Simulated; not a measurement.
# Sr4Fe2F2O6, PBE: a self-consistent calculation at fixed positions

Program: an electronic-structure code (development build), plane waves with its own PAW datasets. The cell is strained, with displaced atoms. It was generated, and needn't be a real material.

## Input

Lengths are in Å, energies in eV and positions fractional. Keys for the starting density, mixing and convergence are left out.

```yaml
crystal:
  lattice:
    - [4.006085, 0.018906, 0.004054]
    - [0.018906, 4.039216, 0.00154]
    - [0.013813, 0.005246, 13.387759]
  atoms:
    - { symbol: Sr, position: [0.248119, 0.252237, 0.120299] }
    - { symbol: Sr, position: [0.778167, 0.733074, 0.869797] }
    - { symbol: Sr, position: [0.293198, 0.228725, 0.385026] }
    - { symbol: Sr, position: [0.692523, 0.707147, 0.614312] }
    - { symbol: Fe, position: [0.78789, 0.766324, 0.262727] }
    - { symbol: Fe, position: [0.309592, 0.241474, 0.735793] }
    - { symbol: F, position: [0.821929, 0.709664, 0.081342] }
    - { symbol: F, position: [0.310518, 0.197668, 0.940877] }
    - { symbol: O, position: [0.2283, 0.742755, 0.24741] }
    - { symbol: O, position: [0.733415, 0.241777, 0.230846] }
    - { symbol: O, position: [0.777565, 0.258419, 0.770996] }
    - { symbol: O, position: [0.256004, 0.810944, 0.754759] }
    - { symbol: O, position: [0.755511, 0.747894, 0.402203] }
    - { symbol: O, position: [0.240722, 0.286934, 0.597239] }
kpoints:
  mp_grid: { grid: [5, 5, 2], shift: [0.0, 0.0, 0.0] }
magnetization:
  spin_polarized: false
scf:
  occupations: { method: fermi_dirac }
  lower_state_search: "off"
hamiltonian:
  pseudopotentials: { kind: paw }
  xc: pbe
basis:
  ecutwfc: 420
```

## Result

- Free energy: -28170.3842 eV per cell, -2012.1703 eV per atom (its zero depends on the PAW datasets)
- Energy extrapolated to zero smearing: -28170.2008 eV per cell
- Valence electrons: 122
- k-points at the start of the run: 26
- Spin: not polarised

Electrons near each atom are the smooth valence density's integral over a sphere (radii in Å: Sr 1.40, Fe 1.40, F 0.96, O 0.95). The spheres may overlap, only waves up to 11 Å⁻¹ are summed, and the values aren't ionic charges.

| Atom | Electrons |
|---|---|
| Sr 1 | 8.08 |
| Sr 2 | 8.11 |
| Sr 3 | 8.00 |
| Sr 4 | 8.04 |
| Fe 5 | 16.33 |
| Fe 6 | 16.41 |
| F 7 | 6.67 |
| F 8 | 6.67 |
| O 9 | 5.67 |
| O 10 | 5.62 |
| O 11 | 5.65 |
| O 12 | 5.69 |
| O 13 | 5.59 |
| O 14 | 5.59 |

Long-wave Fourier components of the smooth valence density, as its integral over the cell times exp(-iG·r), in electrons:

| h k l | d, Å | Re | Im |
|---|---|---|---|
| 0 0 1 | 13.388 | 1.04 | -0.53 |
| 0 0 2 | 6.694 | -37.3 | -1.17 |
| 0 0 3 | 4.463 | 5.90 | -1.32 |
| 0 1 0 | 4.039 | 1.33 | -0.43 |
| 1 0 0 | 4.006 | -2.60 | 0.02 |
| 0 1 1 | 3.868 | 21.8 | -1.68 |
| 0 1 -1 | 3.866 | -18.8 | -1.34 |
| 1 0 1 | 3.840 | 22.6 | -8.38 |
| 1 0 -1 | 3.836 | -15.4 | 9.21 |
| 0 1 2 | 3.459 | -8.27 | 3.63 |
| 0 1 -2 | 3.457 | 1.68 | -7.00 |
| 1 0 2 | 3.441 | -5.33 | -3.00 |
| 1 0 -2 | 3.434 | 5.67 | -1.25 |
| 0 0 4 | 3.347 | 10.3 | -0.86 |

This state isn't known to be the ground state.
